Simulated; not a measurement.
# Sn3BO6Mg3, a composed functional: a self-consistent calculation at fixed positions

Program: an electronic-structure code (development build), plane waves with its own PAW datasets. The system is an isolated atom, molecule or cluster in a periodic box.

## Input

Lengths are in Å, energies in eV and positions fractional. Keys for the starting density, mixing and convergence are left out.

```yaml
crystal:
  lattice:
    - [13.678852, 0.0, 0.0]
    - [0.0, 13.736755, 0.0]
    - [0.0, 0.0, 14.003384]
  atoms:
    - { symbol: Sn, position: [0.602289182, 0.702048184, 0.483211107] }
    - { symbol: Sn, position: [0.504240497, 0.432705708, 0.292278706] }
    - { symbol: Sn, position: [0.700786947, 0.384181153, 0.563114132] }
    - { symbol: B, position: [0.511043439, 0.489636899, 0.508514591] }
    - { symbol: O, position: [0.586295401, 0.489770669, 0.569947528] }
    - { symbol: O, position: [0.502265045, 0.577309116, 0.471681108] }
    - { symbol: O, position: [0.508685725, 0.42290025, 0.451182255] }
    - { symbol: O, position: [0.399927053, 0.584655714, 0.663793389] }
    - { symbol: O, position: [0.299213053, 0.472278132, 0.500131387] }
    - { symbol: Mg, position: [0.359043302, 0.608060976, 0.42728204] }
    - { symbol: O, position: [0.417825577, 0.361414506, 0.63738785] }
    - { symbol: Mg, position: [0.546804021, 0.559691192, 0.707721294] }
    - { symbol: Mg, position: [0.459000058, 0.297951816, 0.51007663] }
kpoints:
  mp_grid: { grid: [1, 1, 1], shift: [0.0, 0.0, 0.0] }
magnetization:
  spin_polarized: false
scf:
  occupations: { method: gaussian, width: 0.0704 }
  lower_state_search: "off"
hamiltonian:
  pseudopotentials: { kind: paw }
  xc: { exchange: r2scan, correlation: pbe }
total_charge: 1
basis:
  ecutwfc: 500
```

## Result

- Free energy: -27438.5314 eV per cell, -2110.6563 eV per atom (its zero depends on the PAW datasets)
- Energy extrapolated to zero smearing: -27438.4858 eV per cell
- Valence electrons: 110
- k-points at the start of the run: 1
- Spin: not polarised

Electrons near each atom are the smooth valence density's integral over a sphere (radii in Å: Sn 1.40, B 1.15, O 0.95, Mg 1.40). The spheres may overlap, only waves up to 11 Å⁻¹ are summed, and the values aren't ionic charges.

| Atom | Electrons |
|---|---|
| Sn 1 | 11.92 |
| Sn 2 | 11.92 |
| Sn 3 | 11.96 |
| B 4 | 6.50 |
| O 5 | 5.95 |
| O 6 | 5.98 |
| O 7 | 6.10 |
| O 8 | 5.34 |
| O 9 | 5.31 |
| Mg 10 | 8.66 |
| O 11 | 5.36 |
| Mg 12 | 8.66 |
| Mg 13 | 8.89 |

Long-wave Fourier components of the smooth valence density, as its integral over the cell times exp(-iG·r), in electrons:

| h k l | d, Å | Re | Im |
|---|---|---|---|
| 0 0 1 | 14.003 | -82.7 | 6.37 |
| 0 1 0 | 13.737 | -79.8 | -4.50 |
| 1 0 0 | 13.679 | -84.2 | 5.01 |
| 0 1 1 | 9.806 | 57.0 | -2.21 |
| 0 1 -1 | 9.806 | 56.9 | 7.61 |
| 1 0 1 | 9.785 | 55.7 | -7.06 |
| 1 0 -1 | 9.785 | 65.1 | -2.83 |
| 1 1 0 | 9.693 | 61.8 | 1.39 |
| 1 -1 0 | 9.693 | 59.9 | -2.56 |
| 1 1 1 | 7.970 | -33.4 | 2.04 |
| 1 1 -1 | 7.970 | -48.8 | -2.11 |
| 1 -1 1 | 7.970 | -38.8 | 1.78 |
| 1 -1 -1 | 7.970 | -41.9 | -0.32 |
| 0 0 2 | 7.002 | 34.9 | -9.47 |

This state isn't known to be the ground state.
